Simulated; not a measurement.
# Ge2Sr2Au2, LDA: a self-consistent calculation at fixed positions

Program: an electronic-structure code (development build), plane waves with its own PAW datasets. The cell is a known structure type with other elements put in, then strained and with its atoms displaced. It was generated, and needn't be a real material.

## Input

Lengths are in Å, energies in eV and positions fractional. Keys for the starting density, mixing and convergence are left out.

```yaml
crystal:
  lattice:
    - [4.286645, 0.081854, -0.137359]
    - [-2.072435, 3.8463, 0.155753]
    - [-0.297555, 0.217802, 9.822511]
  atoms:
    - { symbol: Ge, position: [0.320097, 0.638607, 0.25806] }
    - { symbol: Ge, position: [0.644787, 0.304765, 0.726128] }
    - { symbol: Sr, position: [0.991185, 0.995372, 0.006336] }
    - { symbol: Sr, position: [0.974647, 0.930346, 0.470856] }
    - { symbol: Au, position: [0.277061, 0.639623, 0.711101] }
    - { symbol: Au, position: [0.658322, 0.306015, 0.246872] }
kpoints:
  mp_grid: { grid: [5, 5, 2], shift: [0.5, 0.5, 0.5] }
magnetization:
  spin_polarized: false
scf:
  occupations: { method: fermi_dirac }
  lower_state_search: "off"
hamiltonian:
  pseudopotentials: { kind: paw }
  xc: lda
basis:
  ecutwfc: 420
```

## Result

- Free energy: -41053.4987 eV per cell, -6842.2498 eV per atom (its zero depends on the PAW datasets)
- Energy extrapolated to zero smearing: -41053.4392 eV per cell
- Valence electrons: 86
- k-points at the start of the run: 25
- Spin: not polarised

Electrons near each atom are the smooth valence density's integral over a sphere (radii in Å: Ge 1.40, Sr 1.40, Au 1.40). The spheres may overlap, only waves up to 11 Å⁻¹ are summed, and the values aren't ionic charges.

| Atom | Electrons |
|---|---|
| Ge 1 | 13.08 |
| Ge 2 | 12.97 |
| Sr 3 | 7.94 |
| Sr 4 | 8.03 |
| Au 5 | 17.95 |
| Au 6 | 17.98 |

Long-wave Fourier components of the smooth valence density, as its integral over the cell times exp(-iG·r), in electrons:

| h k l | d, Å | Re | Im |
|---|---|---|---|
| 0 0 1 | 9.800 | -6.61 | -2.69 |
| 0 0 2 | 4.900 | -39.3 | -8.37 |
| 0 1 0 | 3.882 | -13.3 | -1.59 |
| 1 0 0 | 3.811 | -9.65 | -2.09 |
| 1 -1 0 | 3.686 | -16.2 | -1.26 |
| 0 1 1 | 3.668 | -0.78 | -5.51 |
| 1 0 -1 | 3.593 | -4.65 | 0.15 |
| 0 1 -1 | 3.553 | 7.52 | -2.31 |
| 1 -1 -1 | 3.541 | 5.56 | 2.60 |
| 1 0 1 | 3.512 | 7.90 | 4.04 |
| 1 -1 1 | 3.366 | 1.12 | -2.90 |
| 0 0 3 | 3.267 | 14.2 | 0.84 |
| 0 1 2 | 3.114 | 29.0 | 11.8 |
| 1 -1 -2 | 3.061 | 30.9 | -6.80 |

This state isn't known to be the ground state.
